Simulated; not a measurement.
# O7Mg2P2, PBE: a self-consistent calculation at fixed positions

Program: an electronic-structure code (development build), plane waves with its own PAW datasets. The cell is strained, with displaced atoms. It was generated, and needn't be a real material.

## Input

Lengths are in Å, energies in eV and positions fractional. Keys for the starting density, mixing and convergence are left out.

```yaml
crystal:
  lattice:
    - [3.220209, 3.925777, 0.019979]
    - [3.139156, -3.862247, -0.040833]
    - [1.089151, -0.021388, -4.364651]
  atoms:
    - { symbol: O, position: [0.999649, 0.988133, 0.006685] }
    - { symbol: O, position: [0.381303, 0.066704, 0.295714] }
    - { symbol: O, position: [0.912379, 0.606286, 0.728704] }
    - { symbol: O, position: [0.602592, 0.918437, 0.714844] }
    - { symbol: O, position: [0.081964, 0.394799, 0.287388] }
    - { symbol: Mg, position: [0.30943, 0.692754, 0.510595] }
    - { symbol: Mg, position: [0.701861, 0.30629, 0.485003] }
    - { symbol: P, position: [0.225672, 0.212707, 0.112014] }
    - { symbol: P, position: [0.787468, 0.769647, 0.899233] }
    - { symbol: O, position: [0.406499, 0.406789, 0.778362] }
    - { symbol: O, position: [0.600051, 0.594479, 0.230727] }
kpoints:
  mp_grid: { grid: [4, 4, 4], shift: [0.5, 0.5, 0.5] }
magnetization:
  spin_polarized: false
scf:
  occupations: { method: fermi_dirac }
  lower_state_search: "off"
hamiltonian:
  pseudopotentials: { kind: paw }
  xc: pbe
basis:
  ecutwfc: 420
```

## Result

- Free energy: -9338.8256 eV per cell, -848.9841 eV per atom (its zero depends on the PAW datasets)
- Energy extrapolated to zero smearing: -9338.8256 eV per cell
- Valence electrons: 72
- k-points at the start of the run: 32
- Spin: not polarised

Electrons near each atom are the smooth valence density's integral over a sphere (radii in Å: O 0.95, Mg 1.40, P 1.39). The spheres may overlap, only waves up to 11 Å⁻¹ are summed, and the values aren't ionic charges.

| Atom | Electrons |
|---|---|
| O 1 | 6.07 |
| O 2 | 6.09 |
| O 3 | 6.13 |
| O 4 | 5.95 |
| O 5 | 5.98 |
| Mg 6 | 10.15 |
| Mg 7 | 10.07 |
| P 8 | 9.48 |
| P 9 | 9.98 |
| O 10 | 5.88 |
| O 11 | 5.92 |

Long-wave Fourier components of the smooth valence density, as its integral over the cell times exp(-iG·r), in electrons:

| h k l | d, Å | Re | Im |
|---|---|---|---|
| 1 0 0 | 4.889 | -7.06 | 0.11 |
| 0 1 0 | 4.779 | -7.42 | 0.98 |
| 0 0 1 | 4.361 | -9.74 | -0.43 |
| 1 -1 0 | 3.893 | 0.24 | -0.59 |
| 1 0 1 | 3.602 | 2.80 | -0.28 |
| 0 1 1 | 3.599 | 0.17 | 0.26 |
| 1 1 0 | 3.082 | 1.03 | -1.25 |
| 1 0 -1 | 2.991 | 14.5 | 0.77 |
| 0 1 -1 | 2.942 | 15.0 | 0.98 |
| 1 -1 -1 | 2.926 | 20.8 | -1.09 |
| 1 -1 1 | 2.882 | 19.2 | -1.17 |
| 1 1 1 | 2.871 | -19.2 | 0.86 |
| 2 0 0 | 2.445 | -0.04 | 1.09 |
| 2 -1 0 | 2.412 | 8.05 | -0.96 |

This state isn't known to be the ground state.
